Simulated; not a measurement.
# H2Y2Pt, a composed functional: a self-consistent calculation at fixed positions

Program: an electronic-structure code (development build), plane waves with its own PAW datasets. The cell is a known structure type with other elements put in, then strained and with its atoms displaced. It was generated, and needn't be a real material.

## Input

Lengths are in Å, energies in eV and positions fractional. Keys for the starting density, mixing and convergence are left out.

```yaml
crystal:
  lattice:
    - [1.999314, 3.399571, -0.078505]
    - [-1.883189, 3.332527, -0.031064]
    - [-0.07783, -0.103783, 6.198402]
  atoms:
    - { symbol: H, position: [0.330644, 0.350508, 0.588145] }
    - { symbol: H, position: [0.687287, 0.633853, 0.371381] }
    - { symbol: "Y", position: [0.303706, 0.349816, 0.237291] }
    - { symbol: "Y", position: [0.615078, 0.67054, 0.788286] }
    - { symbol: Pt, position: [0.988293, 0.989083, 0.006471] }
kpoints:
  mp_grid: { grid: [3, 3, 2], shift: [0, 0, 0] }
magnetization:
  spin_polarized: false
scf:
  occupations: { method: fermi_dirac, width: 0.0173 }
hamiltonian:
  pseudopotentials: { kind: paw }
  xc: { exchange: pbe, correlation: pbe, exx: { coeff: 0.37 } }
basis:
  ecutwfc: 420
```

## Result

The hybrid ran on the mesh above. Its free energy and density were then corrected to a 5×5×3 mesh, by adding the change that a PBE run showed between the two meshes.

- Free energy: -20260.5573 eV per cell, -4052.1115 eV per atom (its zero depends on the PAW datasets)
- Valence electrons: 42
- k-points at the start of the run: 10
- Spin: not polarised

Electrons near each atom are the smooth valence density's integral over a sphere (radii in Å: H 0.66, Y 1.40, Pt 1.40). The spheres may overlap, only waves up to 11 Å⁻¹ are summed, and the values aren't ionic charges.

| Atom | Electrons |
|---|---|
| H 1 | 0.65 |
| H 2 | 0.64 |
| Y 3 | 9.04 |
| Y 4 | 9.01 |
| Pt 5 | 17.52 |

Long-wave Fourier components of the smooth valence density, as its integral over the cell times exp(-iG·r), in electrons:

| h k l | d, Å | Re | Im |
|---|---|---|---|
| 0 0 1 | 6.195 | 17.3 | -1.08 |
| 1 0 0 | 3.411 | 4.94 | -0.79 |
| 1 1 0 | 3.363 | 6.53 | 0.86 |
| 0 1 0 | 3.313 | 4.66 | 1.13 |
| 0 0 2 | 3.097 | 1.49 | 0.83 |
| 1 0 -1 | 3.037 | 17.9 | 3.81 |
| 1 1 -1 | 2.997 | 2.38 | -0.95 |
| 1 0 1 | 2.942 | 2.96 | -1.20 |
| 0 1 1 | 2.927 | 2.87 | 1.92 |
| 1 1 1 | 2.916 | 18.6 | 1.95 |
| 0 1 -1 | 2.916 | 18.1 | 1.29 |
| 1 0 -2 | 2.337 | 14.3 | 3.34 |
| 1 1 -2 | 2.316 | 7.39 | 2.33 |
| 0 1 2 | 2.268 | 8.54 | -0.78 |

This state isn't known to be the ground state.
